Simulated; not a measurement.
# H4I6S2K2, PBE: a self-consistent calculation at fixed positions

Program: an electronic-structure code (development build), plane waves with its own PAW datasets. The cell is a slab in vacuum. It was generated, and needn't be a real material.

## Input

Lengths are in Å, energies in eV and positions fractional. Keys for the starting density, mixing and convergence are left out.

```yaml
crystal:
  lattice:
    - [4.789159, 0.0, 0.0]
    - [0.321741, 10.724641, 0.0]
    - [0.0, 0.0, 20.022472]
  atoms:
    - { symbol: H, position: [0.496679, 0.783256, 0.419803] }
    - { symbol: H, position: [0.93625, 0.205209, 0.190072] }
    - { symbol: H, position: [0.480345, 0.641449, 0.399012] }
    - { symbol: H, position: [0.941498, 0.342433, 0.171314] }
    - { symbol: I, position: [0.407663, 0.026153, 0.248895] }
    - { symbol: I, position: [0.888057, 0.965188, 0.021214] }
    - { symbol: S, position: [0.476771, 0.729985, 0.378518] }
    - { symbol: S, position: [0.930601, 0.262213, 0.156833] }
    - { symbol: I, position: [0.036408, 0.443771, 0.428149] }
    - { symbol: I, position: [0.477452, 0.537307, 0.214608] }
    - { symbol: K, position: [0.974804, 0.75724, 0.304018] }
    - { symbol: K, position: [0.413278, 0.237604, 0.080812] }
    - { symbol: I, position: [0.249746, 0.239063, 0.346155] }
    - { symbol: I, position: [0.698672, 0.744382, 0.116121] }
kpoints:
  mp_grid: { grid: [4, 2, 1], shift: [0.5, 0.0, 0.0] }
magnetization:
  spin_polarized: false
scf:
  occupations: { method: fermi_dirac }
  lower_state_search: "off"
hamiltonian:
  pseudopotentials: { kind: paw }
  xc: pbe
basis:
  ecutwfc: 420
```

## Result

- Free energy: -50008.7907 eV per cell, -3572.0565 eV per atom (its zero depends on the PAW datasets)
- Energy extrapolated to zero smearing: -50008.7821 eV per cell
- Valence electrons: 136
- k-points at the start of the run: 4
- Spin: not polarised

Electrons near each atom are the smooth valence density's integral over a sphere (radii in Å: H 0.66, I 1.40, S 1.32, K 1.40). The spheres may overlap, only waves up to 11 Å⁻¹ are summed, and the values aren't ionic charges.

| Atom | Electrons |
|---|---|
| H 1 | 1.19 |
| H 2 | 1.34 |
| H 3 | 1.15 |
| H 4 | 1.34 |
| I 5 | 15.05 |
| I 6 | 15.00 |
| S 7 | 6.35 |
| S 8 | 6.52 |
| I 9 | 15.04 |
| I 10 | 15.02 |
| K 11 | 7.86 |
| K 12 | 7.85 |
| I 13 | 14.96 |
| I 14 | 14.91 |

Long-wave Fourier components of the smooth valence density, as its integral over the cell times exp(-iG·r), in electrons:

| h k l | d, Å | Re | Im |
|---|---|---|---|
| 0 0 1 | 20.023 | 11.2 | -92.1 |
| 0 1 0 | 10.725 | 0.72 | -0.95 |
| 0 0 2 | 10.011 | -13.6 | -0.86 |
| 0 1 1 | 9.454 | 24.6 | 15.5 |
| 0 1 -1 | 9.454 | 26.9 | 7.63 |
| 0 1 2 | 7.318 | 15.7 | -8.11 |
| 0 1 -2 | 7.318 | -8.40 | 8.49 |
| 0 0 3 | 6.674 | 10.6 | -19.1 |
| 0 1 3 | 5.667 | 23.8 | 6.80 |
| 0 1 -3 | 5.667 | 28.2 | -16.6 |
| 0 2 0 | 5.362 | -3.43 | 0.06 |
| 0 2 1 | 5.180 | -7.72 | 4.17 |
| 0 2 -1 | 5.180 | 9.15 | -9.90 |
| 0 0 4 | 5.006 | -3.11 | -1.30 |

This state isn't known to be the ground state.
